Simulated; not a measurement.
# GdNi3B, a composed functional: a self-consistent calculation at fixed positions

Program: an electronic-structure code (development build), plane waves with its own PAW datasets. The cell is a known structure type with other elements put in, at an estimated volume. It was generated, and needn't be a real material.

## Input

Lengths are in Å, energies in eV and positions fractional. Keys for the starting density, mixing and convergence are left out.

```yaml
crystal:
  lattice:
    - [4.088881, 0.0, 0.0]
    - [0.0, 4.088881, 0.0]
    - [0.0, 0.0, 4.088881]
  atoms:
    - { symbol: Gd, position: [0.0, 0.0, 0.0] }
    - { symbol: Ni, position: [0.0, 0.5, 0.5] }
    - { symbol: Ni, position: [0.5, 0.0, 0.5] }
    - { symbol: Ni, position: [0.5, 0.5, 0.0] }
    - { symbol: B, position: [0.5, 0.5, 0.5] }
kpoints:
  mp_grid: { grid: [5, 5, 5], shift: [0.0, 0.0, 0.0] }
magnetization:
  spin_polarized: false
scf:
  occupations: { method: fermi_dirac }
  lower_state_search: "off"
hamiltonian:
  pseudopotentials: { kind: paw }
  xc: { exchange: { b88: 0.25, rpbe: 0.75 }, correlation: pbe }
basis:
  ecutwfc: 420
```

## Result

- Free energy: -27035.6856 eV per cell, -5407.1371 eV per atom (its zero depends on the PAW datasets)
- Energy extrapolated to zero smearing: -27035.2169 eV per cell
- Valence electrons: 75
- k-points at the start of the run: 10
- Spin: not polarised

Electrons near each atom are the smooth valence density's integral over a sphere (radii in Å: Gd 1.40, Ni 1.38, B 1.15). The spheres may overlap, only waves up to 11 Å⁻¹ are summed, and the values aren't ionic charges.

| Atom | Electrons |
|---|---|
| Gd 1 | 15.92 |
| Ni 2 | 17.79 |
| Ni 3 | 17.79 |
| Ni 4 | 17.79 |
| B 5 | 3.14 |

Long-wave Fourier components of the smooth valence density, as its integral over the cell times exp(-iG·r), in electrons:

| h k l | d, Å | Re | Im |
|---|---|---|---|
| 0 0 1 | 4.089 | -4.25 | 0.00 |
| 0 1 0 | 4.089 | -4.25 | 0.00 |
| 1 0 0 | 4.089 | -4.25 | 0.00 |
| 0 1 1 | 2.891 | -1.90 | 0.00 |
| 0 1 -1 | 2.891 | -1.90 | 0.00 |
| 1 0 1 | 2.891 | -1.90 | 0.00 |
| 1 0 -1 | 2.891 | -1.90 | 0.00 |
| 1 1 0 | 2.891 | -1.90 | 0.00 |
| 1 -1 0 | 2.891 | -1.90 | 0.00 |
| 1 1 1 | 2.361 | 43.0 | 0.00 |
| 1 1 -1 | 2.361 | 43.0 | 0.00 |
| 1 -1 1 | 2.361 | 43.0 | 0.00 |
| 1 -1 -1 | 2.361 | 43.0 | 0.00 |
| 0 0 2 | 2.044 | 39.2 | 0.00 |

This state isn't known to be the ground state.
